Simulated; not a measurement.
# Hg2Cr4S8, r2SCAN: a self-consistent calculation at fixed positions

Program: an electronic-structure code (development build), plane waves with its own PAW datasets. The cell is a slab in vacuum. It was generated, and needn't be a real material.

## Input

Lengths are in Å, energies in eV and positions fractional. Keys for the starting density, mixing and convergence are left out.

```yaml
crystal:
  lattice:
    - [7.23498, 0.0, 0.0]
    - [-3.596174, -6.28689, 0.0]
    - [0.0, 0.0, 14.049018]
  atoms:
    - { symbol: Hg, position: [0.772107, 0.226632, 0.287246] }
    - { symbol: Hg, position: [0.440738, 0.570359, 0.395189] }
    - { symbol: Cr, position: [0.76217, 0.728271, 0.128843] }
    - { symbol: Cr, position: [0.113249, 0.892863, 0.343609] }
    - { symbol: Cr, position: [0.260359, 0.725504, 0.123114] }
    - { symbol: Cr, position: [0.2738, 0.228313, 0.135217] }
    - { symbol: S, position: [0.139467, 0.409064, 0.025362] }
    - { symbol: S, position: [0.08775, 0.890265, 0.040185] }
    - { symbol: S, position: [0.595718, 0.414022, 0.029583] }
    - { symbol: S, position: [0.932481, 0.576103, 0.239794] }
    - { symbol: S, position: [0.435779, 0.557962, 0.217278] }
    - { symbol: S, position: [0.404425, 0.050681, 0.240244] }
    - { symbol: S, position: [0.583815, 0.859042, 0.027382] }
    - { symbol: S, position: [0.951308, 0.045964, 0.23151] }
kpoints:
  mp_grid: { grid: [3, 3, 1], shift: [0.0, 0.0, 0.0] }
magnetization:
  spin_polarized: false
scf:
  occupations: { method: fermi_dirac }
  lower_state_search: "off"
hamiltonian:
  pseudopotentials: { kind: paw }
  xc: r2scan
basis:
  ecutwfc: 500
```

## Result

- Free energy: -48428.0332 eV per cell, -3459.1452 eV per atom (its zero depends on the PAW datasets)
- Energy extrapolated to zero smearing: -48427.6178 eV per cell
- Valence electrons: 144
- k-points at the start of the run: 5
- Spin: not polarised

Electrons near each atom are the smooth valence density's integral over a sphere (radii in Å: Hg 1.40, Cr 1.40, S 1.32). The spheres may overlap, only waves up to 11 Å⁻¹ are summed, and the values aren't ionic charges.

| Atom | Electrons |
|---|---|
| Hg 1 | 18.79 |
| Hg 2 | 18.54 |
| Cr 3 | 13.28 |
| Cr 4 | 12.96 |
| Cr 5 | 13.09 |
| Cr 6 | 13.21 |
| S 7 | 5.06 |
| S 8 | 5.26 |
| S 9 | 5.07 |
| S 10 | 5.42 |
| S 11 | 5.41 |
| S 12 | 5.43 |
| S 13 | 5.09 |
| S 14 | 5.41 |

Long-wave Fourier components of the smooth valence density, as its integral over the cell times exp(-iG·r), in electrons:

| h k l | d, Å | Re | Im |
|---|---|---|---|
| 0 0 1 | 14.049 | 26.2 | -99.2 |
| 0 0 2 | 7.024 | -19.5 | -13.0 |
| 0 1 0 | 6.287 | -6.84 | 13.0 |
| 1 0 0 | 6.280 | -6.90 | -11.7 |
| 1 -1 0 | 6.262 | 13.5 | 1.34 |
| 0 1 1 | 5.739 | 7.38 | 4.70 |
| 0 1 -1 | 5.739 | -0.50 | 4.75 |
| 1 0 1 | 5.733 | 0.72 | -3.71 |
| 1 0 -1 | 5.733 | 8.89 | -4.56 |
| 1 -1 1 | 5.719 | 1.39 | -9.75 |
| 1 -1 -1 | 5.719 | 5.62 | -1.37 |
| 0 1 2 | 4.685 | -4.92 | 12.3 |
| 0 1 -2 | 4.685 | -18.2 | 17.2 |
| 0 0 3 | 4.683 | 10.8 | -20.2 |

This state isn't known to be the ground state.
